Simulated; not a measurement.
# Mn2P2Cr2, a composed functional: a self-consistent calculation at fixed positions

Program: an electronic-structure code (development build), plane waves with its own PAW datasets. The cell is a known structure type with other elements put in, at an estimated volume. It was generated, and needn't be a real material.

## Input

Lengths are in Å, energies in eV and positions fractional. Keys for the starting density, mixing and convergence are left out.

```yaml
crystal:
  lattice:
    - [4.117322, 0.0, 0.0]
    - [0.0, 4.117322, 0.0]
    - [0.0, 0.0, 5.934403]
  atoms:
    - { symbol: Mn, position: [0.0, 0.0, 0.0], spin: 4.5 }
    - { symbol: Mn, position: [0.5, 0.5, 0.0], spin: 4.5 }
    - { symbol: P, position: [0.0, 0.5, 0.7638] }
    - { symbol: P, position: [0.5, 0.0, 0.2362] }
    - { symbol: Cr, position: [0.0, 0.0, 0.5], spin: 3.0 }
    - { symbol: Cr, position: [0.5, 0.5, 0.5], spin: 3.0 }
kpoints:
  mp_grid: { grid: [3, 3, 2], shift: [0, 0, 0] }
magnetization:
  spin_polarized: true
scf:
  occupations: { method: fermi_dirac }
hamiltonian:
  pseudopotentials: { kind: paw }
  xc:
    exchange: pbe
    correlation: pbe
    exx: { coeff: 0.135, omega: 0.303 }
basis:
  ecutwfc: 420
```

## Result

The hybrid ran on the mesh above. Its free energy and density were then corrected to a 5×5×3 mesh, by adding the change that a PBE run showed between the two meshes.

- Free energy: -16064.3266 eV per cell, -2677.3878 eV per atom (its zero depends on the PAW datasets)
- Valence electrons: 68
- Spin: collinear
- Total spin moment of the cell: about 0.0 μB

Electrons near each atom are the smooth valence density's integral over a sphere (radii in Å: Mn 1.40, P 1.39, Cr 1.40). The spheres may overlap, only waves up to 11 Å⁻¹ are summed, and the values aren't ionic charges. The spin moments are the program's own, from other spheres that don't overlap.

| Atom | Electrons | Spin moment, μB |
|---|---|---|
| Mn 1 | 14.28 | -3.85 |
| Mn 2 | 14.28 | 3.85 |
| P 3 | 4.84 | 0.00 |
| P 4 | 4.84 | 0.00 |
| Cr 5 | 13.17 | 3.58 |
| Cr 6 | 13.17 | -3.58 |

Long-wave Fourier components of the smooth valence density, as its integral over the cell times exp(-iG·r), in electrons:

| h k l | d, Å | Re | Im |
|---|---|---|---|
| 0 0 1 | 5.934 | 2.61 | 0.00 |
| 0 1 1 | 3.383 | 0.00 | -4.49 |
| 0 1 -1 | 3.383 | 0.00 | 4.49 |
| 1 0 1 | 3.383 | 0.00 | 4.49 |
| 1 0 -1 | 3.383 | 0.00 | -4.49 |
| 0 0 2 | 2.967 | 35.7 | 0.00 |
| 1 1 0 | 2.911 | 35.4 | 0.00 |
| 1 -1 0 | 2.911 | 35.4 | 0.00 |
| 1 1 1 | 2.614 | 1.59 | 0.00 |
| 1 1 -1 | 2.614 | 1.59 | 0.00 |
| 1 -1 1 | 2.614 | 1.59 | 0.00 |
| 1 -1 -1 | 2.614 | 1.59 | 0.00 |
| 0 1 2 | 2.407 | 0.00 | -0.40 |
| 0 1 -2 | 2.407 | 0.00 | 0.40 |

This state isn't known to be the ground state.
